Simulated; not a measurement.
# Rh4In2Ba4, PBE: a self-consistent calculation at fixed positions

Program: an electronic-structure code (development build), plane waves with its own PAW datasets. The cell is a known structure type with other elements put in, then strained and with its atoms displaced. It was generated, and needn't be a real material.

## Input

Lengths are in Å, energies in eV and positions fractional. Keys for the starting density, mixing and convergence are left out.

```yaml
crystal:
  lattice:
    - [5.220596, 3.016253, 0.076281]
    - [5.268856, -3.09898, 0.042185]
    - [1.839284, -0.06126, -8.203588]
  atoms:
    - { symbol: Rh, position: [0.260759, 0.014489, 0.975452] }
    - { symbol: Rh, position: [0.013517, 0.76548, 0.506905] }
    - { symbol: Rh, position: [0.714394, 0.003579, 0.001646] }
    - { symbol: Rh, position: [0.992878, 0.315303, 0.516495] }
    - { symbol: In, position: [0.125526, 0.84442, 0.758488] }
    - { symbol: In, position: [0.8612, 0.146058, 0.234201] }
    - { symbol: Ba, position: [0.488954, 0.195017, 0.663227] }
    - { symbol: Ba, position: [0.772092, 0.548736, 0.882778] }
    - { symbol: Ba, position: [0.496138, 0.777071, 0.349335] }
    - { symbol: Ba, position: [0.272211, 0.482112, 0.136551] }
kpoints:
  mp_grid: { grid: [4, 4, 3], shift: [0.0, 0.5, 0.5] }
magnetization:
  spin_polarized: false
scf:
  occupations: { method: fermi_dirac }
  lower_state_search: "off"
hamiltonian:
  pseudopotentials: { kind: paw }
  xc: pbe
basis:
  ecutwfc: 420
```

## Result

- Free energy: -60607.6486 eV per cell, -6060.7649 eV per atom (its zero depends on the PAW datasets)
- Energy extrapolated to zero smearing: -60607.5389 eV per cell
- Valence electrons: 134
- k-points at the start of the run: 24
- Spin: not polarised

Electrons near each atom are the smooth valence density's integral over a sphere (radii in Å: Rh 1.40, In 1.40, Ba 1.40). The spheres may overlap, only waves up to 11 Å⁻¹ are summed, and the values aren't ionic charges.

| Atom | Electrons |
|---|---|
| Rh 1 | 16.23 |
| Rh 2 | 16.20 |
| Rh 3 | 16.24 |
| Rh 4 | 16.03 |
| In 5 | 11.66 |
| In 6 | 11.54 |
| Ba 7 | 7.46 |
| Ba 8 | 7.48 |
| Ba 9 | 7.44 |
| Ba 10 | 7.45 |

Long-wave Fourier components of the smooth valence density, as its integral over the cell times exp(-iG·r), in electrons:

| h k l | d, Å | Re | Im |
|---|---|---|---|
| 0 0 1 | 8.223 | 4.18 | 4.34 |
| 0 1 0 | 5.283 | 27.5 | 1.41 |
| 1 0 0 | 5.223 | 25.8 | -0.93 |
| 1 1 0 | 5.130 | 6.84 | 2.24 |
| 1 1 1 | 4.826 | -1.84 | -4.36 |
| 0 1 1 | 4.701 | 15.6 | -0.06 |
| 1 0 1 | 4.614 | -15.3 | 5.16 |
| 1 0 -1 | 4.229 | -32.2 | -1.80 |
| 0 1 -1 | 4.226 | 29.9 | -5.00 |
| 0 0 2 | 4.112 | 28.9 | -0.64 |
| 1 1 -1 | 3.996 | -0.46 | 3.44 |
| 1 1 2 | 3.593 | -3.49 | -3.22 |
| 0 1 2 | 3.446 | -2.96 | 3.46 |
| 1 0 2 | 3.393 | 9.44 | -2.61 |

This state isn't known to be the ground state.
